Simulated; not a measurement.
# H8Cr4, PBE: a self-consistent calculation at fixed positions

Program: an electronic-structure code (development build), plane waves with its own PAW datasets. The cell is strained, with displaced atoms. It was generated, and needn't be a real material.

## Input

Lengths are in Å, energies in eV and positions fractional. Keys for the starting density, mixing and convergence are left out.

```yaml
crystal:
  lattice:
    - [-1.957936, 1.961126, 3.916697]
    - [1.918016, -1.917081, 3.874714]
    - [1.931398, 1.932525, 0.001031]
  atoms:
    - { symbol: H, position: [0.124822, 0.125962, 0.489242] }
    - { symbol: H, position: [0.113871, 0.622915, 0.016105] }
    - { symbol: H, position: [0.630539, 0.124502, 0.009577] }
    - { symbol: H, position: [0.629246, 0.610641, 0.493773] }
    - { symbol: H, position: [0.383087, 0.351912, 0.504692] }
    - { symbol: H, position: [0.370653, 0.883639, 0.979959] }
    - { symbol: H, position: [0.884014, 0.374885, 0.005236] }
    - { symbol: H, position: [0.869656, 0.862759, 0.492375] }
    - { symbol: Cr, position: [0.002776, 0.996775, 0.99294] }
    - { symbol: Cr, position: [0.998067, 0.490469, 0.498512] }
    - { symbol: Cr, position: [0.493551, 0.998283, 0.472387] }
    - { symbol: Cr, position: [0.502705, 0.494355, 0.995068] }
kpoints:
  mp_grid: { grid: [4, 4, 7], shift: [0.5, 0.0, 0.0] }
magnetization:
  spin_polarized: false
scf:
  occupations: { method: fermi_dirac }
  lower_state_search: "off"
hamiltonian:
  pseudopotentials: { kind: paw }
  xc: pbe
basis:
  ecutwfc: 420
```

## Result

- Free energy: -13635.8401 eV per cell, -1136.3200 eV per atom (its zero depends on the PAW datasets)
- Energy extrapolated to zero smearing: -13635.7267 eV per cell
- Valence electrons: 64
- k-points at the start of the run: 56
- Spin: not polarised

Electrons near each atom are the smooth valence density's integral over a sphere (radii in Å: H 0.66, Cr 1.40). The spheres may overlap, only waves up to 11 Å⁻¹ are summed, and the values aren't ionic charges.

| Atom | Electrons |
|---|---|
| H 1 | 0.88 |
| H 2 | 0.85 |
| H 3 | 0.86 |
| H 4 | 0.86 |
| H 5 | 0.86 |
| H 6 | 0.87 |
| H 7 | 0.87 |
| H 8 | 0.84 |
| Cr 9 | 14.61 |
| Cr 10 | 14.74 |
| Cr 11 | 14.70 |
| Cr 12 | 14.56 |

Long-wave Fourier components of the smooth valence density, as the integral over the cell of the density times exp(-iG·r), in electrons:

| h k l | d, Å | Re | Im |
|---|---|---|---|
| 1 0 0 | 4.516 | 0.09 | -0.26 |
| 0 1 0 | 4.452 | 0.04 | -0.88 |
| 1 1 0 | 3.895 | -0.18 | -1.14 |
| 1 -1 0 | 2.741 | -0.03 | -0.91 |
| 0 0 1 | 2.732 | 0.10 | -1.09 |
| 2 1 0 | 2.361 | -0.19 | -0.06 |
| 1 0 1 | 2.339 | -0.02 | 1.45 |
| 1 0 -1 | 2.337 | -0.05 | -1.06 |
| 1 2 0 | 2.333 | -0.05 | 0.33 |
| 0 1 -1 | 2.329 | 0.14 | 1.42 |
| 0 1 1 | 2.329 | 0.12 | -0.82 |
| 2 0 0 | 2.258 | 29.9 | 0.28 |
| 1 1 1 | 2.238 | 29.5 | 2.98 |
| 1 1 -1 | 2.236 | 29.4 | -0.85 |

This state isn't known to be the ground state. Spin polarisation was switched off, and a magnetic state may lie much lower.
